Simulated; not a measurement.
# YS2H2, a composed functional: a self-consistent calculation at fixed positions

Program: an electronic-structure code (development build), plane waves with its own PAW datasets. The cell is a known structure type with other elements put in, then strained and with its atoms displaced. It was generated, and needn't be a real material.

## Input

Lengths are in Å, energies in eV and positions fractional. Keys for the starting density, mixing and convergence are left out.

```yaml
crystal:
  lattice:
    - [2.13254, 3.679126, 0.021147]
    - [-2.117318, 3.670338, 0.001835]
    - [0.026239, 0.018028, 5.631914]
  atoms:
    - { symbol: "Y", position: [0.996884, 0.014809, 0.985397] }
    - { symbol: S, position: [0.314708, 0.32353, 0.240086] }
    - { symbol: S, position: [0.676503, 0.674158, 0.774752] }
    - { symbol: H, position: [0.31409, 0.327208, 0.423169] }
    - { symbol: H, position: [0.673213, 0.6683, 0.547159] }
kpoints:
  mp_grid: { grid: [3, 3, 2], shift: [0, 0, 0] }
magnetization:
  spin_polarized: false
scf:
  occupations: { method: fermi_dirac }
hamiltonian:
  pseudopotentials: { kind: paw }
  xc:
    exchange: pbe
    correlation: pbe
    exx: { coeff: 0.353, omega: 0.189 }
basis:
  ecutwfc: 420
```

## Result

The hybrid ran on the mesh above. Its free energy and density were then corrected to a 5×5×3 mesh, by adding the change that a PBE run showed between the two meshes.

- Free energy: -5691.0358 eV per cell, -1138.2072 eV per atom (its zero depends on the PAW datasets)
- Valence electrons: 25
- k-points at the start of the run: 10
- Spin: not polarised

Electrons near each atom are the smooth valence density's integral over a sphere (radii in Å: Y 1.40, S 1.32, H 0.66). The spheres may overlap, only waves up to 11 Å⁻¹ are summed, and the values aren't ionic charges.

| Atom | Electrons |
|---|---|
| Y 1 | 8.83 |
| S 2 | 5.90 |
| S 3 | 5.71 |
| H 4 | 1.16 |
| H 5 | 0.82 |

Long-wave Fourier components of the smooth valence density, as its integral over the cell times exp(-iG·r), in electrons:

| h k l | d, Å | Re | Im |
|---|---|---|---|
| 0 0 1 | 5.632 | 7.92 | 0.53 |
| 1 0 0 | 3.686 | 2.84 | -0.01 |
| 1 1 0 | 3.675 | 1.21 | -0.65 |
| 0 1 0 | 3.672 | 2.52 | -0.66 |
| 1 0 1 | 3.100 | 0.08 | 0.75 |
| 1 1 1 | 3.086 | 10.4 | 0.19 |
| 0 1 -1 | 3.083 | 10.9 | -0.80 |
| 0 1 1 | 3.069 | 0.29 | 0.24 |
| 1 1 -1 | 3.069 | 0.91 | -1.34 |
| 1 0 -1 | 3.068 | 11.0 | -0.07 |
| 0 0 2 | 2.816 | 0.71 | 1.52 |
| 1 0 2 | 2.250 | 4.44 | 0.73 |
| 1 1 2 | 2.242 | 4.61 | 0.05 |
| 0 1 -2 | 2.240 | 4.15 | -0.63 |

This state isn't known to be the ground state.
